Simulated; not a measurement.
# Fe2Ni4S8, r2SCAN: a self-consistent calculation at fixed positions

Program: an electronic-structure code (development build), plane waves with its own PAW datasets. The cell matches entry 9000978 of the Crystallography Open Database, at 1.005 times its volume per atom.

## Input

Lengths are in Å, energies in eV and positions fractional. Keys for the starting density, mixing and convergence are left out.

```yaml
crystal:
  lattice:
    - [0.0, 4.739777, 4.739777]
    - [4.739777, 0.0, 4.739777]
    - [4.739777, 4.739777, 0.0]
  atoms:
    - { symbol: Fe, position: [0.125, 0.125, 0.125] }
    - { symbol: Fe, position: [0.875, 0.875, 0.875] }
    - { symbol: Ni, position: [0.5, 0.5, 0.5] }
    - { symbol: Ni, position: [0.0, 0.5, 0.5] }
    - { symbol: Ni, position: [0.5, 0.5, 0.0] }
    - { symbol: Ni, position: [0.5, 0.0, 0.5] }
    - { symbol: S, position: [0.259, 0.259, 0.259] }
    - { symbol: S, position: [0.277, 0.741, 0.741] }
    - { symbol: S, position: [0.259, 0.259, 0.723] }
    - { symbol: S, position: [0.741, 0.277, 0.741] }
    - { symbol: S, position: [0.723, 0.259, 0.259] }
    - { symbol: S, position: [0.741, 0.741, 0.741] }
    - { symbol: S, position: [0.259, 0.723, 0.259] }
    - { symbol: S, position: [0.741, 0.741, 0.277] }
kpoints:
  mp_grid: { grid: [4, 4, 4], shift: [0.0, 0.0, 0.0] }
magnetization:
  spin_polarized: false
scf:
  occupations: { method: gaussian, width: 0.1524 }
  lower_state_search: "off"
hamiltonian:
  pseudopotentials: { kind: paw }
  xc: r2scan
basis:
  ecutwfc: 500
```

## Result

- Free energy: -39604.6860 eV per cell, -2828.9061 eV per atom (its zero depends on the PAW datasets)
- Energy extrapolated to zero smearing: -39604.6311 eV per cell
- Valence electrons: 152
- k-points at the start of the run: 8
- Spin: not polarised

Electrons near each atom are the smooth valence density's integral over a sphere (radii in Å: Fe 1.40, Ni 1.38, S 1.32). The spheres may overlap, only waves up to 11 Å⁻¹ are summed, and the values aren't ionic charges.

| Atom | Electrons |
|---|---|
| Fe 1 | 16.00 |
| Fe 2 | 16.00 |
| Ni 3 | 18.13 |
| Ni 4 | 18.13 |
| Ni 5 | 18.13 |
| Ni 6 | 18.13 |
| S 7 | 5.50 |
| S 8 | 5.50 |
| S 9 | 5.50 |
| S 10 | 5.50 |
| S 11 | 5.50 |
| S 12 | 5.50 |
| S 13 | 5.50 |
| S 14 | 5.50 |

Long-wave Fourier components of the smooth valence density, as its integral over the cell times exp(-iG·r), in electrons:

| h k l | d, Å | Re | Im |
|---|---|---|---|
| 0 0 1 | 5.473 | -15.6 | 0.00 |
| 0 1 0 | 5.473 | -15.6 | 0.00 |
| 1 0 0 | 5.473 | -15.6 | 0.00 |
| 1 1 1 | 5.473 | 15.6 | 0.00 |
| 0 1 -1 | 3.352 | 24.4 | 0.00 |
| 1 0 -1 | 3.352 | 24.4 | 0.00 |
| 1 1 2 | 3.352 | -24.4 | 0.00 |
| 1 2 1 | 3.352 | -24.4 | 0.00 |
| 1 -1 0 | 3.352 | 24.4 | 0.00 |
| 2 1 1 | 3.352 | -24.4 | 0.00 |
| 0 1 2 | 2.858 | -41.7 | 0.00 |
| 0 2 1 | 2.858 | -41.7 | 0.00 |
| 1 0 2 | 2.858 | -41.7 | 0.00 |
| 1 1 -1 | 2.858 | 41.7 | 0.00 |

This state isn't known to be the ground state.
